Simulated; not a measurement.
# Nb3Mo3Ge3, PBEsol: a self-consistent calculation at fixed positions

Program: an electronic-structure code (development build), plane waves with its own PAW datasets. The cell is a known structure type with other elements put in, then strained and with its atoms displaced. It was generated, and needn't be a real material.

## Input

Lengths are in Å, energies in eV and positions fractional. Keys for the starting density, mixing and convergence are left out.

```yaml
crystal:
  lattice:
    - [6.713065, -0.020356, -0.024929]
    - [-3.374161, 5.798706, 0.103937]
    - [-0.01384, 0.058642, 3.767326]
  atoms:
    - { symbol: Nb, position: [0.563024, 0.995388, 0.538846] }
    - { symbol: Nb, position: [0.387559, 0.40279, 0.525727] }
    - { symbol: Nb, position: [0.998612, 0.57941, 0.539266] }
    - { symbol: Mo, position: [0.246284, 0.014732, 0.980709] }
    - { symbol: Mo, position: [0.781892, 0.766828, 0.994594] }
    - { symbol: Mo, position: [0.977676, 0.213507, 0.990875] }
    - { symbol: Ge, position: [0.317744, 0.666104, 0.018531] }
    - { symbol: Ge, position: [0.668868, 0.31738, 0.979747] }
    - { symbol: Ge, position: [0.001234, 0.020496, 0.517354] }
kpoints:
  mp_grid: { grid: [3, 3, 5], shift: [0.5, 0.5, 0.0] }
magnetization:
  spin_polarized: false
scf:
  occupations: { method: fermi_dirac }
  lower_state_search: "off"
hamiltonian:
  pseudopotentials: { kind: paw }
  xc: pbesol
basis:
  ecutwfc: 420
```

## Result

- Free energy: -40939.7386 eV per cell, -4548.8598 eV per atom (its zero depends on the PAW datasets)
- Energy extrapolated to zero smearing: -40939.6209 eV per cell
- Valence electrons: 123
- k-points at the start of the run: 23
- Spin: not polarised

Electrons near each atom are the smooth valence density's integral over a sphere (radii in Å: Nb 1.40, Mo 1.40, Ge 1.40). The spheres may overlap, only waves up to 11 Å⁻¹ are summed, and the values aren't ionic charges.

| Atom | Electrons |
|---|---|
| Nb 1 | 11.36 |
| Nb 2 | 11.29 |
| Nb 3 | 11.32 |
| Mo 4 | 13.03 |
| Mo 5 | 12.86 |
| Mo 6 | 13.15 |
| Ge 7 | 13.43 |
| Ge 8 | 13.56 |
| Ge 9 | 14.18 |

Long-wave Fourier components of the smooth valence density, as its integral over the cell times exp(-iG·r), in electrons:

| h k l | d, Å | Re | Im |
|---|---|---|---|
| 1 -1 0 | 5.822 | 3.43 | 0.81 |
| 1 0 0 | 5.792 | 8.23 | -1.90 |
| 0 1 0 | 5.786 | 9.19 | -3.77 |
| 0 0 1 | 3.766 | 14.5 | 8.90 |
| 2 -1 0 | 3.356 | 17.5 | 2.71 |
| 1 -2 0 | 3.353 | 14.6 | 0.47 |
| 1 1 0 | 3.336 | 13.1 | 0.16 |
| 0 1 1 | 3.203 | -0.68 | 2.31 |
| 1 -1 -1 | 3.194 | -8.75 | -1.40 |
| 1 0 1 | 3.171 | -5.49 | 3.38 |
| 1 0 -1 | 3.144 | -2.66 | 1.79 |
| 1 -1 1 | 3.131 | -3.95 | -2.46 |
| 0 1 -1 | 3.112 | -5.54 | -0.78 |
| 2 -2 0 | 2.911 | 10.2 | 2.54 |

This state isn't known to be the ground state.
